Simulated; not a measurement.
# NbO6HoBa2, a composed functional: a self-consistent calculation at fixed positions

Program: an electronic-structure code (development build), plane waves with its own PAW datasets. The cell is a known structure type with other elements put in, at an estimated volume. It was generated, and needn't be a real material.

## Input

Lengths are in Å, energies in eV and positions fractional. Keys for the starting density, mixing and convergence are left out.

```yaml
crystal:
  lattice:
    - [0.0, 5.920005, 0.0]
    - [5.920005, 0.0, 0.0]
    - [2.960003, 2.960003, -4.204213]
  atoms:
    - { symbol: Nb, position: [0.5, 0.5, 0.0], spin: 1.0 }
    - { symbol: O, position: [0.269, 0.269, 0.462] }
    - { symbol: O, position: [0.731, 0.731, 0.538] }
    - { symbol: Ho, position: [0.0, 0.0, 0.0], spin: 4.0 }
    - { symbol: O, position: [0.3, 0.242, 0.0] }
    - { symbol: O, position: [0.242, 0.7, 0.0] }
    - { symbol: O, position: [0.7, 0.758, 0.0] }
    - { symbol: O, position: [0.758, 0.3, 0.0] }
    - { symbol: Ba, position: [0.75, 0.25, 0.5] }
    - { symbol: Ba, position: [0.25, 0.75, 0.5] }
kpoints:
  mp_grid: { grid: [4, 4, 4], shift: [0.0, 0.0, 0.5] }
magnetization:
  spin_polarized: true
scf:
  occupations: { method: cold, width: 0.1011 }
hamiltonian:
  pseudopotentials: { kind: paw }
  xc: { exchange: r2scan, correlation: pbe }
basis:
  ecutwfc: 500
```

## Result

- Free energy: -31250.9587 eV per cell, -3125.0959 eV per atom (its zero depends on the PAW datasets)
- Energy extrapolated to zero smearing: -31250.9587 eV per cell
- Valence electrons: 90
- k-points at the start of the run: 32 (the crystal's symmetry wasn't imposed)
- Spin: collinear
- Total spin moment of the cell: about 4.0 μB

Electrons near each atom are the smooth valence density's integral over a sphere (radii in Å: Nb 1.40, O 0.95, Ho 1.40, Ba 1.40). The spheres may overlap, only waves up to 11 Å⁻¹ are summed, and the values aren't ionic charges. The spin moments are the program's own, from other spheres that don't overlap.

| Atom | Electrons | Spin moment, μB |
|---|---|---|
| Nb 1 | 12.46 | 0.00 |
| O 2 | 5.80 | 0.00 |
| O 3 | 5.80 | 0.00 |
| Ho 4 | 18.95 | 3.92 |
| O 5 | 5.80 | 0.00 |
| O 6 | 5.80 | 0.00 |
| O 7 | 5.80 | 0.00 |
| O 8 | 5.80 | 0.00 |
| Ba 9 | 7.37 | 0.00 |
| Ba 10 | 7.37 | 0.00 |

Long-wave Fourier components of the smooth valence density, as the integral over the cell of the density times exp(-iG·r), in electrons:

| h k l | d, Å | Re | Im |
|---|---|---|---|
| 0 1 1 | 4.841 | 3.32 | 0.00 |
| 1 0 1 | 4.841 | 3.32 | 0.00 |
| 0 1 0 | 4.841 | 3.32 | 0.00 |
| 1 0 0 | 4.841 | 3.32 | 0.00 |
| 0 0 1 | 4.204 | 24.9 | 0.00 |
| 1 -1 0 | 4.186 | 24.3 | 0.00 |
| 1 1 1 | 4.186 | 24.3 | 0.00 |
| 1 1 2 | 2.966 | 17.4 | 0.00 |
| 1 -1 1 | 2.966 | 17.4 | 0.00 |
| 1 -1 -1 | 2.966 | 17.4 | 0.00 |
| 1 1 0 | 2.966 | 17.4 | 0.00 |
| 0 2 1 | 2.960 | 19.2 | 0.00 |
| 2 0 1 | 2.960 | 19.2 | 0.00 |
| 0 1 2 | 2.533 | 7.18 | 0.00 |

This state isn't known to be the ground state. An open f shell has many self-consistent states, and a run often ends in a higher one.
